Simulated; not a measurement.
# Pb2I4, Hartree-Fock: a self-consistent calculation at fixed positions

Program: an electronic-structure code (development build), plane waves with its own PAW datasets. The cell is strained, with displaced atoms. It was generated, and needn't be a real material.

## Input

Lengths are in Å, energies in eV and positions fractional. Keys for the starting density, mixing and convergence are left out.

```yaml
crystal:
  lattice:
    - [4.505262, -0.015444, 0.008573]
    - [-2.266006, 3.906254, -0.000216]
    - [0.02626, 0.014397, 13.733715]
  atoms:
    - { symbol: Pb, position: [0.326162, 0.661102, 0.999962] }
    - { symbol: Pb, position: [0.66346, 0.338796, 0.49866] }
    - { symbol: I, position: [0.330086, 0.66611, 0.365603] }
    - { symbol: I, position: [0.667839, 0.335683, 0.871819] }
    - { symbol: I, position: [0.00254, 0.007929, 0.634332] }
    - { symbol: I, position: [0.987134, 0.99607, 0.135005] }
kpoints:
  mp_grid: { grid: [3, 3, 1], shift: [0, 0, 0] }
magnetization:
  spin_polarized: false
scf:
  occupations: { method: fermi_dirac }
hamiltonian:
  pseudopotentials: { kind: paw }
  xc: hf
basis:
  ecutwfc: 420
```

## Result

The hybrid ran on the mesh above. Its free energy and density were then corrected to a 5×5×2 mesh, by adding the change that a PBE run showed between the two meshes.

- Free energy: -53349.0548 eV per cell, -8891.5091 eV per atom (its zero depends on the PAW datasets)
- Valence electrons: 96
- k-points at the start of the run: 5
- Spin: not polarised

Electrons near each atom are the smooth valence density's integral over a sphere (radii in Å: Pb 1.40, I 1.40). The spheres may overlap, only waves up to 11 Å⁻¹ are summed, and the values aren't ionic charges.

| Atom | Electrons |
|---|---|
| Pb 1 | 11.75 |
| Pb 2 | 11.73 |
| I 3 | 15.15 |
| I 4 | 15.16 |
| I 5 | 15.14 |
| I 6 | 15.14 |

Long-wave Fourier components of the smooth valence density, as its integral over the cell times exp(-iG·r), in electrons:

| h k l | d, Å | Re | Im |
|---|---|---|---|
| 0 0 1 | 13.734 | 0.42 | -0.60 |
| 0 0 2 | 6.867 | 17.7 | 0.27 |
| 0 0 3 | 4.578 | 0.89 | 1.10 |
| 1 -1 0 | 3.913 | 3.29 | 0.67 |
| 0 1 0 | 3.898 | 2.31 | -0.24 |
| 1 0 0 | 3.889 | 3.52 | 0.42 |
| 1 -1 1 | 3.765 | 14.8 | 2.18 |
| 1 -1 -1 | 3.760 | -15.9 | 1.48 |
| 0 1 1 | 3.752 | 15.4 | 1.85 |
| 0 1 -1 | 3.748 | -16.0 | 1.71 |
| 1 0 1 | 3.746 | -14.2 | -0.56 |
| 1 0 -1 | 3.738 | 14.5 | -0.73 |
| 0 0 4 | 3.433 | -27.3 | 2.18 |
| 1 -1 2 | 3.403 | -8.47 | -34.6 |

This state isn't known to be the ground state.
